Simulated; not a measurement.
# O3LaV, HSE06: a self-consistent calculation at fixed positions

Program: an electronic-structure code (development build), plane waves with its own PAW datasets. The cell matches entry 4124856 of the Crystallography Open Database, at 1.016 times its volume per atom.

## Input

Lengths are in Å, energies in eV and positions fractional. Keys for the starting density, mixing and convergence are left out.

```yaml
crystal:
  lattice:
    - [3.93104454, 0.0, 0.0]
    - [0.0, 3.93104454, 0.0]
    - [0.0, 0.0, 3.93104454]
  atoms:
    - { symbol: O, position: [0.5, 0.5, 0.0] }
    - { symbol: O, position: [0.0, 0.5, 0.5] }
    - { symbol: O, position: [0.5, 0.0, 0.5] }
    - { symbol: La, position: [0.0, 0.0, 0.0] }
    - { symbol: V, position: [0.5, 0.5, 0.5], spin: 2.0 }
kpoints:
  mp_grid: { grid: [5, 5, 5], shift: [0, 0, 0] }
magnetization:
  spin_polarized: true
scf:
  occupations: { method: fermi_dirac }
hamiltonian:
  pseudopotentials: { kind: paw }
  xc: hse06
basis:
  ecutwfc: 420
```

## Result

- Free energy: -10875.1947 eV per cell, -2175.0389 eV per atom (its zero depends on the PAW datasets)
- Energy extrapolated to zero smearing: -10875.1943 eV per cell
- Valence electrons: 42
- k-points at the start of the run: 10
- Spin: collinear
- Total spin moment of the cell: about 2.0 μB

Electrons near each atom are the smooth valence density's integral over a sphere (radii in Å: O 0.95, La 1.40, V 1.40). The spheres may overlap, only waves up to 11 Å⁻¹ are summed, and the values aren't ionic charges. The spin moments are the program's own, from other spheres that don't overlap.

| Atom | Electrons | Spin moment, μB |
|---|---|---|
| O 1 | 5.78 | 0.02 |
| O 2 | 5.78 | 0.02 |
| O 3 | 5.78 | 0.02 |
| La 4 | 8.00 | 0.02 |
| V 5 | 13.20 | 1.48 |

Long-wave Fourier components of the smooth valence density, as the integral over the cell of the density times exp(-iG·r), in electrons:

| h k l | d, Å | Re | Im |
|---|---|---|---|
| 0 0 1 | 3.931 | -9.15 | 0.00 |
| 0 1 0 | 3.931 | -9.15 | 0.00 |
| 1 0 0 | 3.931 | -9.15 | 0.00 |
| 0 1 1 | 2.780 | 6.99 | 0.00 |
| 0 1 -1 | 2.780 | 6.88 | 0.00 |
| 1 0 1 | 2.780 | 6.88 | 0.00 |
| 1 0 -1 | 2.780 | 6.99 | 0.00 |
| 1 1 0 | 2.780 | 6.88 | 0.00 |
| 1 -1 0 | 2.780 | 6.99 | 0.00 |
| 1 1 1 | 2.270 | 6.39 | 0.00 |
| 1 1 -1 | 2.270 | 6.39 | 0.00 |
| 1 -1 1 | 2.270 | 6.39 | 0.00 |
| 1 -1 -1 | 2.270 | 6.30 | 0.00 |
| 0 0 2 | 1.966 | 15.8 | 0.00 |

This state isn't known to be the ground state. A hybrid can settle in a wrong state on a partly filled d or f shell, so these values are doubtful.
